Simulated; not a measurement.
# ErAl3, PBE: a self-consistent calculation at fixed positions

Program: an electronic-structure code (development build), plane waves with its own PAW datasets. The cell is a known structure type with other elements put in, then strained and with its atoms displaced. It was generated, and needn't be a real material.

## Input

Lengths are in Å, energies in eV and positions fractional. Keys for the starting density, mixing and convergence are left out.

```yaml
crystal:
  lattice:
    - [3.971003, -0.100148, -0.090336]
    - [-0.100148, 4.066951, 0.024365]
    - [-0.090336, 0.024365, 4.019634]
  atoms:
    - { symbol: Er, position: [0.021857, 0.993805, 0.010982] }
    - { symbol: Al, position: [0.987033, 0.517376, 0.524651] }
    - { symbol: Al, position: [0.508412, 0.001182, 0.482878] }
    - { symbol: Al, position: [0.520335, 0.492249, 0.992573] }
kpoints:
  mp_grid: { grid: [5, 5, 5], shift: [0.0, 0.0, 0.5] }
magnetization:
  spin_polarized: false
scf:
  occupations: { method: fermi_dirac }
  lower_state_search: "off"
hamiltonian:
  pseudopotentials: { kind: paw }
  xc: pbe
basis:
  ecutwfc: 420
```

## Result

- Free energy: -13699.4234 eV per cell, -3424.8559 eV per atom (its zero depends on the PAW datasets)
- Energy extrapolated to zero smearing: -13699.1766 eV per cell
- Valence electrons: 31
- k-points at the start of the run: 63
- Spin: not polarised

Electrons near each atom are the smooth valence density's integral over a sphere (radii in Å: Er 1.40, Al 1.40). The spheres may overlap, only waves up to 11 Å⁻¹ are summed, and the values aren't ionic charges.

| Atom | Electrons |
|---|---|
| Er 1 | 20.45 |
| Al 2 | 2.34 |
| Al 3 | 2.34 |
| Al 4 | 2.34 |

Long-wave Fourier components of the smooth valence density, as the integral over the cell of the density times exp(-iG·r), in electrons:

| h k l | d, Å | Re | Im |
|---|---|---|---|
| 0 1 0 | 4.063 | 16.0 | 0.75 |
| 0 0 1 | 4.016 | 15.9 | -1.07 |
| 1 0 0 | 3.964 | 15.7 | -2.01 |
| 1 -1 0 | 2.910 | 13.5 | -2.67 |
| 1 0 -1 | 2.887 | 13.7 | -1.08 |
| 0 1 1 | 2.871 | 13.6 | -0.65 |
| 0 1 -1 | 2.842 | 13.5 | 1.58 |
| 1 1 0 | 2.770 | 13.3 | -1.34 |
| 1 0 1 | 2.760 | 13.0 | -2.71 |
| 1 -1 -1 | 2.403 | 12.4 | -1.31 |
| 1 -1 1 | 2.313 | 11.5 | -2.86 |
| 1 1 -1 | 2.306 | 11.8 | -0.35 |
| 1 1 1 | 2.255 | 11.2 | -1.91 |
| 0 2 0 | 2.031 | 9.95 | 0.82 |

This state isn't known to be the ground state. Spin polarisation was switched off, and a magnetic state may lie much lower.
